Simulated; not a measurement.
# Cd10Lu2, a composed functional: a self-consistent calculation at fixed positions

Program: an electronic-structure code (development build), plane waves with its own PAW datasets. The cell is a known structure type with other elements put in, at an estimated volume. It was generated, and needn't be a real material.

## Input

Lengths are in Å, energies in eV and positions fractional. Keys for the starting density, mixing and convergence are left out.

```yaml
crystal:
  lattice:
    - [6.01584, 0.0, 0.0]
    - [-3.00792, 5.209873, 0.0]
    - [0.0, 0.0, 9.936691]
  atoms:
    - { symbol: Cd, position: [0.3333, 0.6667, 0.642] }
    - { symbol: Cd, position: [0.6666, 0.3333, 0.142] }
    - { symbol: Cd, position: [0.167, 0.833, 0.953] }
    - { symbol: Cd, position: [0.334, 0.167, 0.453] }
    - { symbol: Cd, position: [0.167, 0.334, 0.953] }
    - { symbol: Cd, position: [0.833, 0.167, 0.453] }
    - { symbol: Cd, position: [0.666, 0.833, 0.953] }
    - { symbol: Cd, position: [0.833, 0.666, 0.453] }
    - { symbol: Cd, position: [0.0, 0.0, 0.185] }
    - { symbol: Cd, position: [0.0, 0.0, 0.685] }
    - { symbol: Lu, position: [0.3333, 0.6667, 0.25] }
    - { symbol: Lu, position: [0.6666, 0.3333, 0.75] }
kpoints:
  mp_grid: { grid: [4, 4, 2], shift: [0.0, 0.0, 0.5] }
magnetization:
  spin_polarized: false
scf:
  occupations: { method: fermi_dirac }
  lower_state_search: "off"
hamiltonian:
  pseudopotentials: { kind: paw }
  xc: { exchange: slater, correlation: lda }
basis:
  ecutwfc: 420
```

## Result

- Free energy: -110163.3964 eV per cell, -9180.2830 eV per atom (its zero depends on the PAW datasets)
- Energy extrapolated to zero smearing: -110163.2645 eV per cell
- Valence electrons: 250
- k-points at the start of the run: 10
- Spin: not polarised

Electrons near each atom are the smooth valence density's integral over a sphere (radii in Å: Cd 1.40, Lu 1.40). The spheres may overlap, only waves up to 11 Å⁻¹ are summed, and the values aren't ionic charges.

| Atom | Electrons |
|---|---|
| Cd 1 | 18.60 |
| Cd 2 | 18.60 |
| Cd 3 | 18.73 |
| Cd 4 | 18.73 |
| Cd 5 | 18.73 |
| Cd 6 | 18.73 |
| Cd 7 | 18.73 |
| Cd 8 | 18.73 |
| Cd 9 | 18.73 |
| Cd 10 | 18.73 |
| Lu 11 | 22.63 |
| Lu 12 | 22.63 |

Long-wave Fourier components of the smooth valence density, as its integral over the cell times exp(-iG·r), in electrons:

| h k l | d, Å | Re | Im |
|---|---|---|---|
| 0 1 0 | 5.210 | 12.9 | 0.00 |
| 1 0 0 | 5.210 | 12.9 | -0.01 |
| 1 -1 0 | 5.210 | 12.9 | -0.01 |
| 0 0 2 | 4.968 | 12.1 | -1.27 |
| 0 1 1 | 4.614 | 4.87 | 9.64 |
| 0 1 -1 | 4.614 | -4.87 | 9.64 |
| 1 0 1 | 4.614 | -4.87 | -9.65 |
| 1 0 -1 | 4.614 | 4.86 | -9.63 |
| 1 -1 1 | 4.614 | 4.87 | 9.65 |
| 1 -1 -1 | 4.614 | -4.86 | 9.63 |
| 0 1 2 | 3.595 | 13.6 | 1.02 |
| 0 1 -2 | 3.595 | 13.6 | -1.02 |
| 1 0 2 | 3.595 | 13.6 | 1.04 |
| 1 0 -2 | 3.595 | 13.6 | -1.02 |

This state isn't known to be the ground state.
